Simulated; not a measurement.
# V2Rb2Cl6, a composed functional: a self-consistent calculation at fixed positions

Program: an electronic-structure code (development build), plane waves with its own PAW datasets. The cell is a known structure type with other elements put in, at an estimated volume. It was generated, and needn't be a real material.

## Input

Lengths are in Å, energies in eV and positions fractional. Keys for the starting density, mixing and convergence are left out.

```yaml
crystal:
  lattice:
    - [7.043725, 0.0, 0.0]
    - [-3.521862, 6.100048, 0.0]
    - [0.0, 0.0, 5.971192]
  atoms:
    - { symbol: V, position: [0.0, 0.0, 0.0] }
    - { symbol: V, position: [0.0, 0.0, 0.5] }
    - { symbol: Rb, position: [0.3333, 0.6667, 0.75] }
    - { symbol: Rb, position: [0.6666, 0.3333, 0.25] }
    - { symbol: Cl, position: [0.1666, 0.3332, 0.25] }
    - { symbol: Cl, position: [0.8334, 0.1666, 0.75] }
    - { symbol: Cl, position: [0.6668, 0.8334, 0.25] }
    - { symbol: Cl, position: [0.8334, 0.6668, 0.75] }
    - { symbol: Cl, position: [0.1666, 0.8334, 0.25] }
    - { symbol: Cl, position: [0.3332, 0.1666, 0.75] }
kpoints:
  mp_grid: { grid: [3, 3, 3], shift: [0.0, 0.0, 0.5] }
magnetization:
  spin_polarized: false
scf:
  occupations: { method: cold, width: 0.1905 }
  lower_state_search: "off"
hamiltonian:
  pseudopotentials: { kind: paw }
  xc: { exchange: pbe, correlation: pbe }
basis:
  ecutwfc: 420
```

## Result

- Free energy: -18849.2023 eV per cell, -1884.9202 eV per atom (its zero depends on the PAW datasets)
- Energy extrapolated to zero smearing: -18849.1388 eV per cell
- Valence electrons: 86
- k-points at the start of the run: 8
- Spin: not polarised

Electrons near each atom are the smooth valence density's integral over a sphere (radii in Å: V 1.40, Rb 1.40, Cl 1.28). The spheres may overlap, only waves up to 11 Å⁻¹ are summed, and the values aren't ionic charges.

| Atom | Electrons |
|---|---|
| V 1 | 11.96 |
| V 2 | 11.96 |
| Rb 3 | 7.44 |
| Rb 4 | 7.44 |
| Cl 5 | 6.24 |
| Cl 6 | 6.24 |
| Cl 7 | 6.24 |
| Cl 8 | 6.24 |
| Cl 9 | 6.24 |
| Cl 10 | 6.24 |

Long-wave Fourier components of the smooth valence density, as its integral over the cell times exp(-iG·r), in electrons:

| h k l | d, Å | Re | Im |
|---|---|---|---|
| 0 1 0 | 6.100 | 21.6 | 0.00 |
| 1 0 0 | 6.100 | 21.6 | 0.00 |
| 1 -1 0 | 6.100 | 21.6 | 0.00 |
| 0 1 1 | 4.267 | -1.43 | 0.00 |
| 0 1 -1 | 4.267 | 1.43 | 0.00 |
| 1 0 1 | 4.267 | 1.43 | 0.00 |
| 1 0 -1 | 4.267 | -1.43 | 0.00 |
| 1 -1 1 | 4.267 | -1.43 | 0.00 |
| 1 -1 -1 | 4.267 | 1.43 | 0.00 |
| 1 1 0 | 3.522 | 19.7 | 0.00 |
| 1 -2 0 | 3.522 | 19.7 | 0.00 |
| 2 -1 0 | 3.522 | 19.7 | 0.01 |
| 0 2 0 | 3.050 | 1.87 | 0.00 |
| 2 0 0 | 3.050 | 1.88 | 0.00 |

This state isn't known to be the ground state.
